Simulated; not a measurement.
# BaF2Ga2H2Pr, r2SCAN +U: a self-consistent calculation at fixed positions

Program: an electronic-structure code (development build), plane waves with its own PAW datasets. The cell is a stack of two films. It was generated, and needn't be a real material.

## Input

Lengths are in Å, energies in eV and positions fractional. Keys for the starting density, mixing and convergence are left out.

```yaml
crystal:
  lattice:
    - [4.258519, 0.04998, -0.055445]
    - [2.085975, -3.673252, -0.002194]
    - [-0.112535, -0.059829, 8.690558]
  atoms:
    - { symbol: Ba, position: [0.356221, 0.153018, 0.231505] }
    - { symbol: F, position: [0.723116, 0.532497, 0.320046] }
    - { symbol: F, position: [0.095426, 0.817737, 0.130013] }
    - { symbol: Ga, position: [0.272017, 0.905216, 0.836626] }
    - { symbol: Ga, position: [0.622506, 0.258296, 0.868676] }
    - { symbol: H, position: [0.272724, 0.946568, 0.643505] }
    - { symbol: H, position: [0.656569, 0.191983, 0.535766] }
    - { symbol: Pr, position: [0.914823, 0.597002, 0.58606] }
kpoints:
  mp_grid: { grid: [5, 5, 2], shift: [0.5, 0.0, 0.0] }
magnetization:
  spin_polarized: true
scf:
  occupations: { method: fermi_dirac }
hamiltonian:
  pseudopotentials: { kind: paw }
  xc: r2scan
  hubbard:
    projectors: all-electron-ortho-atomic
    sites: [{ species: Pr, l: f, u_eff: 3.78 }]
basis:
  ecutwfc: 500
```

## Result

- Free energy: -22151.4961 eV per cell, -2768.9370 eV per atom (its zero depends on the PAW datasets)
- Energy extrapolated to zero smearing: -22151.4716 eV per cell
- Valence electrons: 65
- k-points at the start of the run: 26
- Spin: collinear
- Total spin moment of the cell: about 2.8 μB

Electrons near each atom are the smooth valence density's integral over a sphere (radii in Å: Ba 1.40, F 0.96, Ga 1.40, H 0.66, Pr 1.40). The spheres may overlap, only waves up to 11 Å⁻¹ are summed, and the values aren't ionic charges. The spin moments are the program's own, from other spheres that don't overlap.

| Atom | Electrons | Spin moment, μB |
|---|---|---|
| Ba 1 | 7.44 | 0.01 |
| F 2 | 6.77 | 0.01 |
| F 3 | 6.74 | 0.02 |
| Ga 4 | 12.31 | 0.00 |
| Ga 5 | 12.10 | 0.08 |
| H 6 | 0.69 | 0.00 |
| H 7 | 0.66 | 0.00 |
| Pr 8 | 10.31 | 1.97 |

Eigenvalues of the Hubbard occupation matrices (spin up; spin down):

- Pr 8 4f: 0.01 0.01 0.01 0.03 0.03 1.00 1.00; 0.00 0.00 0.00 0.00 0.01 0.01 0.02

Long-wave Fourier components of the smooth valence density, as its integral over the cell times exp(-iG·r), in electrons:

| h k l | d, Å | Re | Im |
|---|---|---|---|
| 0 0 1 | 8.688 | 6.20 | 6.89 |
| 0 0 2 | 4.344 | -11.3 | 8.88 |
| 1 0 0 | 3.727 | -2.09 | -0.59 |
| 0 1 0 | 3.697 | 2.40 | 1.94 |
| 1 1 0 | 3.653 | 5.66 | -4.33 |
| 1 0 -1 | 3.462 | -7.72 | -5.19 |
| 0 1 1 | 3.418 | 14.0 | 1.86 |
| 1 0 1 | 3.389 | -4.68 | -12.2 |
| 1 1 -1 | 3.386 | 15.0 | -2.47 |
| 0 1 -1 | 3.386 | 9.87 | -8.90 |
| 1 1 1 | 3.349 | 14.8 | 10.4 |
| 0 0 3 | 2.896 | -15.8 | 13.2 |
| 1 0 -2 | 2.870 | 9.22 | 20.7 |
| 0 1 2 | 2.834 | 6.71 | 2.82 |

This state isn't known to be the ground state. An open f shell has many self-consistent states, and a run often ends in a higher one.
